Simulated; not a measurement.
# Ba2BiYO6, r2SCAN: a self-consistent calculation at fixed positions

Program: an electronic-structure code (development build), plane waves with its own PAW datasets. The cell matches entry 2002487 of the Crystallography Open Database, at 1.028 times its volume per atom.

## Input

Lengths are in Å, energies in eV and positions fractional. Keys for the starting density, mixing and convergence are left out.

```yaml
crystal:
  lattice:
    - [0.0, 4.32344655, 4.32344655]
    - [4.32344655, 0.0, 4.32344655]
    - [4.32344655, 4.32344655, 0.0]
  atoms:
    - { symbol: Ba, position: [0.25, 0.25, 0.25] }
    - { symbol: Ba, position: [0.75, 0.75, 0.75] }
    - { symbol: Bi, position: [0.0, 0.0, 0.0] }
    - { symbol: "Y", position: [0.5, 0.5, 0.5] }
    - { symbol: O, position: [0.754, 0.246, 0.246] }
    - { symbol: O, position: [0.246, 0.754, 0.246] }
    - { symbol: O, position: [0.246, 0.754, 0.754] }
    - { symbol: O, position: [0.754, 0.246, 0.754] }
    - { symbol: O, position: [0.246, 0.246, 0.754] }
    - { symbol: O, position: [0.754, 0.754, 0.246] }
kpoints:
  mp_grid: { grid: [4, 4, 4], shift: [0.0, 0.0, 0.0] }
magnetization:
  spin_polarized: false
scf:
  occupations: { method: methfessel_paxton, width: 0.0183 }
  lower_state_search: "off"
hamiltonian:
  pseudopotentials: { kind: paw }
  xc: r2scan
basis:
  ecutwfc: 500
```

## Result

- Free energy: -31622.2102 eV per cell, -3162.2210 eV per atom (its zero depends on the PAW datasets)
- Energy extrapolated to zero smearing: -31622.2102 eV per cell
- Valence electrons: 82
- k-points at the start of the run: 8
- Spin: not polarised

Electrons near each atom are the smooth valence density's integral over a sphere (radii in Å: Ba 1.40, Bi 1.40, Y 1.40, O 0.95). The spheres may overlap, only waves up to 11 Å⁻¹ are summed, and the values aren't ionic charges.

| Atom | Electrons |
|---|---|
| Ba 1 | 7.31 |
| Ba 2 | 7.31 |
| Bi 3 | 13.04 |
| Y 4 | 9.19 |
| O 5 | 5.69 |
| O 6 | 5.69 |
| O 7 | 5.69 |
| O 8 | 5.69 |
| O 9 | 5.69 |
| O 10 | 5.69 |

Long-wave Fourier components of the smooth valence density, as its integral over the cell times exp(-iG·r), in electrons:

| h k l | d, Å | Re | Im |
|---|---|---|---|
| 0 0 1 | 4.992 | 4.15 | 0.00 |
| 0 1 0 | 4.992 | 4.15 | 0.00 |
| 1 0 0 | 4.992 | 4.15 | 0.00 |
| 1 1 1 | 4.992 | 4.15 | 0.00 |
| 0 1 1 | 4.323 | 17.2 | 0.00 |
| 1 0 1 | 4.323 | 17.2 | 0.00 |
| 1 1 0 | 4.323 | 17.2 | 0.00 |
| 0 1 -1 | 3.057 | 11.1 | 0.00 |
| 1 0 -1 | 3.057 | 11.1 | 0.00 |
| 1 1 2 | 3.057 | 11.1 | 0.00 |
| 1 2 1 | 3.057 | 11.1 | 0.00 |
| 1 -1 0 | 3.057 | 11.1 | 0.00 |
| 2 1 1 | 3.057 | 11.1 | 0.00 |
| 0 1 2 | 2.607 | 2.01 | 0.00 |

This state isn't known to be the ground state.
